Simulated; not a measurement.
# Ag2Cu2S4, a composed functional: a self-consistent calculation at fixed positions

Program: an electronic-structure code (development build), plane waves with its own PAW datasets. The cell is disordered. It was generated, and needn't be a real material.

## Input

Lengths are in Å, energies in eV and positions fractional. Keys for the starting density, mixing and convergence are left out.

```yaml
crystal:
  lattice:
    - [4.995352, 0.630493, -0.356572]
    - [0.904782, 5.779693, 1.150683]
    - [0.182866, -0.493635, 5.796249]
  atoms:
    - { symbol: Ag, position: [0.026437, 0.943439, 0.029732] }
    - { symbol: Ag, position: [0.53563, 0.536089, 0.984197] }
    - { symbol: Cu, position: [0.488872, 0.023633, 0.752303] }
    - { symbol: Cu, position: [0.045959, 0.449195, 0.732582] }
    - { symbol: S, position: [0.441482, 0.073972, 0.279233] }
    - { symbol: S, position: [0.113507, 0.859265, 0.517383] }
    - { symbol: S, position: [0.114596, 0.487449, 0.269651] }
    - { symbol: S, position: [0.626807, 0.375382, 0.463219] }
kpoints:
  mp_grid: { grid: [4, 3, 3], shift: [0.5, 0.5, 0.5] }
magnetization:
  spin_polarized: false
scf:
  occupations: { method: cold, width: 0.0202 }
  lower_state_search: "off"
hamiltonian:
  pseudopotentials: { kind: paw }
  xc: { exchange: rpbe, correlation: lda }
basis:
  ecutwfc: 420
```

## Result

- Free energy: -32312.8689 eV per cell, -4039.1086 eV per atom (its zero depends on the PAW datasets)
- Energy extrapolated to zero smearing: -32312.8688 eV per cell
- Valence electrons: 100
- k-points at the start of the run: 18
- Spin: not polarised

Electrons near each atom are the smooth valence density's integral over a sphere (radii in Å: Ag 1.40, Cu 1.40, S 1.32). The spheres may overlap, only waves up to 11 Å⁻¹ are summed, and the values aren't ionic charges.

| Atom | Electrons |
|---|---|
| Ag 1 | 17.85 |
| Ag 2 | 17.86 |
| Cu 3 | 18.05 |
| Cu 4 | 18.05 |
| S 5 | 5.06 |
| S 6 | 5.07 |
| S 7 | 5.06 |
| S 8 | 5.06 |

Long-wave Fourier components of the smooth valence density, as its integral over the cell times exp(-iG·r), in electrons:

| h k l | d, Å | Re | Im |
|---|---|---|---|
| 0 0 1 | 5.762 | 20.6 | 23.4 |
| 0 1 0 | 5.710 | -0.74 | -0.59 |
| 1 0 0 | 4.861 | -0.99 | -9.27 |
| 0 1 1 | 4.354 | 6.43 | 7.20 |
| 1 1 0 | 4.309 | -3.11 | 0.34 |
| 1 0 -1 | 3.877 | -4.07 | 4.98 |
| 0 1 -1 | 3.812 | -3.98 | 10.7 |
| 1 0 1 | 3.572 | 0.37 | -1.70 |
| 1 1 1 | 3.495 | 24.3 | -30.9 |
| 1 1 -1 | 3.408 | 19.2 | 22.5 |
| 1 -1 0 | 3.295 | -6.29 | -7.30 |
| 1 -1 -1 | 3.039 | 31.9 | 21.5 |
| 0 0 2 | 2.881 | -4.72 | -2.77 |
| 0 2 0 | 2.855 | 48.6 | 10.0 |

This state isn't known to be the ground state.
